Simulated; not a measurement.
# Cl8Pa2, a composed functional: a self-consistent calculation at fixed positions

Program: an electronic-structure code (development build), plane waves with its own PAW datasets. The cell is a known structure type with other elements put in, then strained and with its atoms displaced. It was generated, and needn't be a real material.

## Input

Lengths are in Å, energies in eV and positions fractional. Keys for the starting density, mixing and convergence are left out.

```yaml
crystal:
  lattice:
    - [-4.065973, 4.130096, 3.839739]
    - [3.947934, -3.982479, 3.545137]
    - [4.25434, 4.170846, -3.676037]
  atoms:
    - { symbol: Cl, position: [0.378319, 0.826366, 0.603151] }
    - { symbol: Cl, position: [0.80239, 0.732521, 0.429318] }
    - { symbol: Cl, position: [0.772546, 0.801061, 0.957573] }
    - { symbol: Cl, position: [0.797698, 0.342822, 0.041682] }
    - { symbol: Cl, position: [0.613727, 0.183817, 0.423372] }
    - { symbol: Cl, position: [0.21088, 0.662869, 0.956736] }
    - { symbol: Cl, position: [0.254108, 0.189589, 0.054566] }
    - { symbol: Cl, position: [0.211503, 0.302656, 0.583201] }
    - { symbol: Pa, position: [0.10468, 0.84866, 0.234263] }
    - { symbol: Pa, position: [0.916906, 0.152039, 0.785679] }
kpoints:
  mp_grid: { grid: [3, 4, 3], shift: [0.5, 0.5, 0.0] }
magnetization:
  spin_polarized: false
scf:
  occupations: { method: fermi_dirac }
  lower_state_search: "off"
hamiltonian:
  pseudopotentials: { kind: paw }
  xc: { exchange: { b88: 0.63, slater: 0.37 }, correlation: pbe }
basis:
  ecutwfc: 420
```

## Result

- Free energy: -35521.2975 eV per cell, -3552.1298 eV per atom (its zero depends on the PAW datasets)
- Energy extrapolated to zero smearing: -35521.0338 eV per cell
- Valence electrons: 82
- k-points at the start of the run: 18
- Spin: not polarised

Electrons near each atom are the smooth valence density's integral over a sphere (radii in Å: Cl 1.28, Pa 1.40). The spheres may overlap, only waves up to 11 Å⁻¹ are summed, and the values aren't ionic charges.

| Atom | Electrons |
|---|---|
| Cl 1 | 6.19 |
| Cl 2 | 6.22 |
| Cl 3 | 6.36 |
| Cl 4 | 6.34 |
| Cl 5 | 6.19 |
| Cl 6 | 6.32 |
| Cl 7 | 6.35 |
| Cl 8 | 6.19 |
| Pa 9 | 9.81 |
| Pa 10 | 9.79 |

Long-wave Fourier components of the smooth valence density, as its integral over the cell times exp(-iG·r), in electrons:

| h k l | d, Å | Re | Im |
|---|---|---|---|
| 0 0 1 | 5.968 | 5.09 | 0.69 |
| 1 -1 0 | 5.696 | -0.23 | -1.12 |
| 1 0 0 | 5.626 | 13.8 | -1.57 |
| 1 0 -1 | 5.575 | 11.7 | 0.11 |
| 0 1 -1 | 5.403 | -10.9 | 0.08 |
| 0 1 0 | 5.394 | 10.7 | 0.29 |
| 1 -1 1 | 4.145 | -19.8 | 0.24 |
| 1 -1 -1 | 4.096 | 19.7 | 0.11 |
| 1 1 -1 | 3.689 | -1.03 | -1.61 |
| 1 0 1 | 3.387 | 7.45 | 0.15 |
| 1 0 -2 | 3.354 | 6.27 | 0.35 |
| 0 1 -2 | 3.328 | -2.46 | -1.24 |
| 2 -1 0 | 3.325 | 5.74 | 1.86 |
| 0 1 1 | 3.321 | 2.97 | -0.56 |

This state isn't known to be the ground state.
